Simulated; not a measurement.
# Mo2C2O6, a composed functional: a self-consistent calculation at fixed positions

Program: an electronic-structure code (development build), plane waves with its own PAW datasets. The cell is a known structure type with other elements put in, at an estimated volume. It was generated, and needn't be a real material.

## Input

Lengths are in Å, energies in eV and positions fractional. Keys for the starting density, mixing and convergence are left out.

```yaml
crystal:
  lattice:
    - [2.30108325, 3.98558782, 0.0]
    - [-2.30108325, 3.98558782, 0.0]
    - [-2.30108325, 1.32852597, 5.31615735]
  atoms:
    - { symbol: Mo, position: [0.0, 0.0, 0.0] }
    - { symbol: Mo, position: [0.5, 0.0, 0.5] }
    - { symbol: C, position: [0.25, 0.5, 0.75] }
    - { symbol: C, position: [0.75, 0.5, 0.25] }
    - { symbol: O, position: [0.5019, 0.2481, 0.75] }
    - { symbol: O, position: [0.25, 0.7519, 0.75] }
    - { symbol: O, position: [0.9981, 0.5, 0.75] }
    - { symbol: O, position: [0.4981, 0.7519, 0.25] }
    - { symbol: O, position: [0.75, 0.2481, 0.25] }
    - { symbol: O, position: [0.0019, 0.5, 0.25] }
kpoints:
  mp_grid: { grid: [5, 5, 4], shift: [0.0, 0.0, 0.5] }
magnetization:
  spin_polarized: false
scf:
  occupations: { method: fermi_dirac, width: 0.0276 }
  lower_state_search: "off"
hamiltonian:
  pseudopotentials: { kind: paw }
  xc: { exchange: { b88: 0.86, pbe: 0.14 }, correlation: pbesol }
basis:
  ecutwfc: 420
```

## Result

- Free energy: -13865.3006 eV per cell, -1386.5301 eV per atom (its zero depends on the PAW datasets)
- Energy extrapolated to zero smearing: -13865.2782 eV per cell
- Valence electrons: 72
- k-points at the start of the run: 30
- Spin: not polarised

Electrons near each atom are the smooth valence density's integral over a sphere (radii in Å: Mo 1.40, C 1.06, O 0.95). The spheres may overlap, only waves up to 11 Å⁻¹ are summed, and the values aren't ionic charges.

| Atom | Electrons |
|---|---|
| Mo 1 | 12.63 |
| Mo 2 | 12.63 |
| C 3 | 7.77 |
| C 4 | 7.77 |
| O 5 | 6.24 |
| O 6 | 6.24 |
| O 7 | 6.24 |
| O 8 | 6.24 |
| O 9 | 6.24 |
| O 10 | 6.24 |

Long-wave Fourier components of the smooth valence density, as its integral over the cell times exp(-iG·r), in electrons:

| h k l | d, Å | Re | Im |
|---|---|---|---|
| 1 0 -1 | 3.565 | 3.73 | 0.00 |
| 0 1 0 | 3.565 | 3.73 | 0.00 |
| 1 1 1 | 3.565 | 3.73 | 0.00 |
| 1 0 1 | 2.819 | 26.7 | 0.00 |
| 0 1 2 | 2.819 | 26.7 | 0.00 |
| 1 1 -1 | 2.819 | 26.7 | 0.00 |
| 0 0 2 | 2.658 | -14.6 | 0.00 |
| 1 -1 -1 | 2.301 | 6.64 | 0.00 |
| 2 1 0 | 2.301 | 6.64 | 0.00 |
| 1 2 1 | 2.301 | 6.64 | 0.00 |
| 1 -1 0 | 2.112 | -13.2 | 0.00 |
| 1 -1 -2 | 2.112 | 13.2 | 0.00 |
| 2 1 1 | 2.112 | 13.2 | 0.00 |
| 2 1 -1 | 2.112 | -13.2 | 0.00 |

This state isn't known to be the ground state.
